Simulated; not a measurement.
# Ru2Cr4S8Se, PBE: a self-consistent calculation at fixed positions

Program: an electronic-structure code (development build), plane waves with its own PAW datasets. The cell is a crystal's, with a point defect. It was generated, and needn't be a real material.

## Input

Lengths are in Å, energies in eV and positions fractional. Keys for the starting density, mixing and convergence are left out.

```yaml
crystal:
  lattice:
    - [-0.001168, 5.335136, 5.334651]
    - [5.333876, -0.001016, 5.334499]
    - [5.33166, 5.332769, 0.001199]
  atoms:
    - { symbol: Ru, position: [0.997291, 0.993527, 0.006588] }
    - { symbol: Ru, position: [0.267066, 0.249227, 0.262055] }
    - { symbol: Cr, position: [0.644808, 0.629977, 0.648777] }
    - { symbol: Cr, position: [0.119299, 0.582728, 0.621971] }
    - { symbol: Cr, position: [0.604769, 0.620356, 0.113089] }
    - { symbol: Cr, position: [0.606146, 0.122572, 0.63269] }
    - { symbol: S, position: [0.393887, 0.372013, 0.39228] }
    - { symbol: S, position: [0.390409, 0.86652, 0.867817] }
    - { symbol: S, position: [0.396507, 0.397584, 0.840822] }
    - { symbol: S, position: [0.859669, 0.386413, 0.884689] }
    - { symbol: S, position: [0.867222, 0.366467, 0.367889] }
    - { symbol: S, position: [0.87043, 0.852696, 0.872497] }
    - { symbol: S, position: [0.397637, 0.851589, 0.389913] }
    - { symbol: S, position: [0.864008, 0.863702, 0.413671] }
    - { symbol: Se, position: [0.975461, 0.54332, 0.068063] }
kpoints:
  mp_grid: { grid: [3, 3, 3], shift: [0.0, 0.0, 0.0] }
magnetization:
  spin_polarized: false
scf:
  occupations: { method: fermi_dirac }
  lower_state_search: "off"
hamiltonian:
  pseudopotentials: { kind: paw }
  xc: pbe
basis:
  ecutwfc: 420
```

## Result

- Free energy: -37948.0156 eV per cell, -2529.8677 eV per atom (its zero depends on the PAW datasets)
- Energy extrapolated to zero smearing: -37947.5932 eV per cell
- Valence electrons: 152
- k-points at the start of the run: 14
- Spin: not polarised

Electrons near each atom are the smooth valence density's integral over a sphere (radii in Å: Ru 1.40, Cr 1.40, S 1.32, Se 1.40). The spheres may overlap, only waves up to 11 Å⁻¹ are summed, and the values aren't ionic charges.

| Atom | Electrons |
|---|---|
| Ru 1 | 14.91 |
| Ru 2 | 14.99 |
| Cr 3 | 13.09 |
| Cr 4 | 13.05 |
| Cr 5 | 13.23 |
| Cr 6 | 13.01 |
| S 7 | 5.43 |
| S 8 | 5.33 |
| S 9 | 5.23 |
| S 10 | 5.39 |
| S 11 | 5.70 |
| S 12 | 5.59 |
| S 13 | 5.15 |
| S 14 | 5.30 |
| Se 15 | 15.95 |

Long-wave Fourier components of the smooth valence density, as its integral over the cell times exp(-iG·r), in electrons:

| h k l | d, Å | Re | Im |
|---|---|---|---|
| 1 0 0 | 6.160 | 5.83 | 7.75 |
| 0 1 0 | 6.160 | -21.1 | 7.48 |
| 1 1 1 | 6.159 | -6.61 | -5.98 |
| 0 0 1 | 6.157 | 8.51 | 1.49 |
| 1 0 1 | 5.335 | 9.50 | -1.47 |
| 1 1 0 | 5.334 | -18.1 | 3.09 |
| 0 1 1 | 5.333 | -12.2 | 10.3 |
| 1 -1 0 | 3.773 | 12.0 | -5.14 |
| 2 1 1 | 3.772 | 12.1 | 7.04 |
| 1 2 1 | 3.772 | 29.6 | 0.64 |
| 0 1 -1 | 3.771 | 10.6 | 3.92 |
| 1 0 -1 | 3.771 | 33.1 | 9.36 |
| 1 1 2 | 3.770 | 16.8 | 13.3 |
| 2 0 1 | 3.217 | 39.0 | 17.7 |

This state isn't known to be the ground state.
